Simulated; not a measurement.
# Sb2Te2Cd2, r2SCAN: a self-consistent calculation at fixed positions

Program: an electronic-structure code (development build), plane waves with its own PAW datasets. The cell is a known structure type with other elements put in, then strained and with its atoms displaced. It was generated, and needn't be a real material.

## Input

Lengths are in Å, energies in eV and positions fractional. Keys for the starting density, mixing and convergence are left out.

```yaml
crystal:
  lattice:
    - [7.048805, 0.009267, 0.045131]
    - [0.411693, 5.506415, 3.685015]
    - [-1.074848, -0.907898, 3.628402]
  atoms:
    - { symbol: Sb, position: [0.752906, 0.515244, 0.628872] }
    - { symbol: Sb, position: [0.248116, 0.482465, 0.383747] }
    - { symbol: Te, position: [0.09439, 0.25208, 0.91672] }
    - { symbol: Te, position: [0.898687, 0.751008, 0.070261] }
    - { symbol: Cd, position: [0.640612, 0.199082, 0.217792] }
    - { symbol: Cd, position: [0.362616, 0.800695, 0.777529] }
kpoints:
  mp_grid: { grid: [3, 3, 5], shift: [0.5, 0.5, 0.0] }
magnetization:
  spin_polarized: false
scf:
  occupations: { method: cold, width: 0.0115 }
  lower_state_search: "off"
hamiltonian:
  pseudopotentials: { kind: paw }
  xc: r2scan
basis:
  ecutwfc: 500
```

## Result

- Free energy: -43521.3808 eV per cell, -7253.5635 eV per atom (its zero depends on the PAW datasets)
- Energy extrapolated to zero smearing: -43521.3808 eV per cell
- Valence electrons: 102
- k-points at the start of the run: 23
- Spin: not polarised

Electrons near each atom are the smooth valence density's integral over a sphere (radii in Å: Sb 1.40, Te 1.40, Cd 1.40). The spheres may overlap, only waves up to 11 Å⁻¹ are summed, and the values aren't ionic charges.

| Atom | Electrons |
|---|---|
| Sb 1 | 13.27 |
| Sb 2 | 13.24 |
| Te 3 | 14.29 |
| Te 4 | 14.27 |
| Cd 5 | 18.65 |
| Cd 6 | 18.65 |

Long-wave Fourier components of the smooth valence density, as its integral over the cell times exp(-iG·r), in electrons:

| h k l | d, Å | Re | Im |
|---|---|---|---|
| 1 0 0 | 6.695 | -0.05 | 0.73 |
| 0 1 0 | 6.233 | -14.5 | -0.17 |
| 1 1 0 | 4.986 | 0.29 | -0.35 |
| 1 -1 0 | 4.230 | -14.3 | 0.73 |
| 0 1 1 | 3.642 | -3.12 | -0.51 |
| 1 0 -1 | 3.608 | -2.35 | 0.97 |
| 1 -1 -1 | 3.545 | 9.42 | -0.76 |
| 0 0 1 | 3.526 | 10.0 | 1.43 |
| 2 0 0 | 3.348 | -17.4 | 0.52 |
| 2 1 0 | 3.173 | -27.8 | -0.08 |
| 0 2 0 | 3.117 | -23.7 | 0.61 |
| 1 2 0 | 3.021 | 14.8 | -0.22 |
| 1 1 1 | 2.938 | 35.7 | -0.47 |
| 2 0 -1 | 2.914 | 34.7 | -0.47 |

This state isn't known to be the ground state.
